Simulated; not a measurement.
# PbVO3, a composed functional: a self-consistent calculation at fixed positions

Program: an electronic-structure code (development build), plane waves with its own PAW datasets. The cell is strained, with displaced atoms. It was generated, and needn't be a real material.

## Input

Lengths are in Å, energies in eV and positions fractional. Keys for the starting density, mixing and convergence are left out.

```yaml
crystal:
  lattice:
    - [3.764137, 0.042165, -0.015688]
    - [0.042165, 3.811912, -0.000614]
    - [-0.019181, -0.00075, 4.900767]
  atoms:
    - { symbol: Pb, position: [0.00515, 0.023455, 0.001551] }
    - { symbol: V, position: [0.507473, 0.551293, 0.569286] }
    - { symbol: O, position: [0.495499, 0.491372, 0.200753] }
    - { symbol: O, position: [0.510047, 0.989818, 0.694763] }
    - { symbol: O, position: [0.025703, 0.507253, 0.708271] }
kpoints:
  mp_grid: { grid: [3, 3, 2], shift: [0, 0, 0] }
magnetization:
  spin_polarized: false
scf:
  occupations: { method: fermi_dirac }
hamiltonian:
  pseudopotentials: { kind: paw }
  xc: { preset: r2scan0, exx: 0.143 }
basis:
  ecutwfc: 500
```

## Result

The hybrid ran on the mesh above. Its free energy and density were then corrected to a 5×5×4 mesh, by adding the change that an r2SCAN run showed between the two meshes.

- Free energy: -16541.5612 eV per cell, -3308.3122 eV per atom (its zero depends on the PAW datasets)
- Valence electrons: 45
- k-points at the start of the run: 10
- Spin: not polarised

Electrons near each atom are the smooth valence density's integral over a sphere (radii in Å: Pb 1.40, V 1.40, O 0.95). The spheres may overlap, only waves up to 11 Å⁻¹ are summed, and the values aren't ionic charges.

| Atom | Electrons |
|---|---|
| Pb 1 | 11.87 |
| V 2 | 13.02 |
| O 3 | 5.63 |
| O 4 | 5.76 |
| O 5 | 5.73 |

Long-wave Fourier components of the smooth valence density, as the integral over the cell of the density times exp(-iG·r), in electrons:

| h k l | d, Å | Re | Im |
|---|---|---|---|
| 0 0 1 | 4.901 | -0.56 | 9.44 |
| 0 1 0 | 3.811 | -4.93 | 1.95 |
| 1 0 0 | 3.763 | -5.30 | -0.52 |
| 0 1 -1 | 3.009 | 14.5 | -4.47 |
| 0 1 1 | 3.008 | 10.9 | -2.84 |
| 1 0 -1 | 2.997 | 13.7 | -1.39 |
| 1 0 1 | 2.973 | 13.9 | 0.34 |
| 1 1 0 | 2.708 | 9.44 | -2.73 |
| 1 -1 0 | 2.648 | 9.49 | 3.71 |
| 0 0 2 | 2.450 | 0.95 | -12.2 |
| 1 1 -1 | 2.376 | 2.63 | 9.18 |
| 1 1 1 | 2.364 | 3.75 | -6.92 |
| 1 -1 -1 | 2.336 | 4.72 | 6.54 |
| 1 -1 1 | 2.325 | 1.24 | -9.15 |

This state isn't known to be the ground state.
